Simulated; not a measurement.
# S4Gd2Cl2, a composed functional: a self-consistent calculation at fixed positions

Program: an electronic-structure code (development build), plane waves with its own PAW datasets. The cell is a known structure type with other elements put in, at an estimated volume. It was generated, and needn't be a real material.

## Input

Lengths are in Å, energies in eV and positions fractional. Keys for the starting density, mixing and convergence are left out.

```yaml
crystal:
  lattice:
    - [0.0, 7.99503944, 0.0]
    - [7.99503944, 0.0, 0.0]
    - [3.99751972, 3.99751972, -6.21337288]
  atoms:
    - { symbol: S, position: [0.77, 0.77, 0.46] }
    - { symbol: S, position: [0.52, 0.02, 0.96] }
    - { symbol: Gd, position: [0.0, 0.0, 0.0] }
    - { symbol: Gd, position: [0.75, 0.25, 0.5] }
    - { symbol: Cl, position: [0.54, 0.54, 0.92] }
    - { symbol: Cl, position: [0.29, 0.79, 0.42] }
    - { symbol: S, position: [0.23, 0.23, 0.54] }
    - { symbol: S, position: [0.98, 0.48, 0.04] }
kpoints:
  mp_grid: { grid: [3, 3, 3], shift: [0.0, 0.0, 0.0] }
magnetization:
  spin_polarized: false
scf:
  occupations: { method: fermi_dirac }
  lower_state_search: "off"
hamiltonian:
  pseudopotentials: { kind: paw }
  xc: { exchange: slater, correlation: vwn5 }
basis:
  ecutwfc: 420
```

## Result

- Free energy: -23805.6734 eV per cell, -2975.7092 eV per atom (its zero depends on the PAW datasets)
- Energy extrapolated to zero smearing: -23804.6917 eV per cell
- Valence electrons: 74
- k-points at the start of the run: 6
- Spin: not polarised

Electrons near each atom are the smooth valence density's integral over a sphere (radii in Å: S 1.32, Gd 1.40, Cl 1.28). The spheres may overlap, only waves up to 11 Å⁻¹ are summed, and the values aren't ionic charges.

| Atom | Electrons |
|---|---|
| S 1 | 4.90 |
| S 2 | 4.90 |
| Gd 3 | 15.63 |
| Gd 4 | 15.63 |
| Cl 5 | 5.91 |
| Cl 6 | 5.91 |
| S 7 | 4.93 |
| S 8 | 4.93 |

Long-wave Fourier components of the smooth valence density, as its integral over the cell times exp(-iG·r), in electrons:

| h k l | d, Å | Re | Im |
|---|---|---|---|
| 0 1 0 | 6.724 | 12.2 | -9.19 |
| 1 0 0 | 6.724 | 9.19 | 12.2 |
| 0 1 1 | 6.724 | 12.2 | 9.19 |
| 1 0 1 | 6.724 | 9.19 | -12.2 |
| 1 1 0 | 4.181 | 19.3 | -4.76 |
| 1 -1 1 | 4.181 | 19.3 | 4.76 |
| 1 -1 -1 | 4.181 | 19.3 | -4.76 |
| 1 1 2 | 4.181 | 19.3 | 4.76 |
| 0 2 1 | 3.998 | 50.0 | 0.00 |
| 2 0 1 | 3.998 | 50.0 | 0.00 |
| 0 1 -1 | 3.678 | 2.99 | 9.02 |
| 1 0 -1 | 3.678 | 9.02 | -2.99 |
| 0 1 2 | 3.678 | 2.99 | -9.02 |
| 1 0 2 | 3.678 | 9.02 | 2.99 |

This state isn't known to be the ground state.
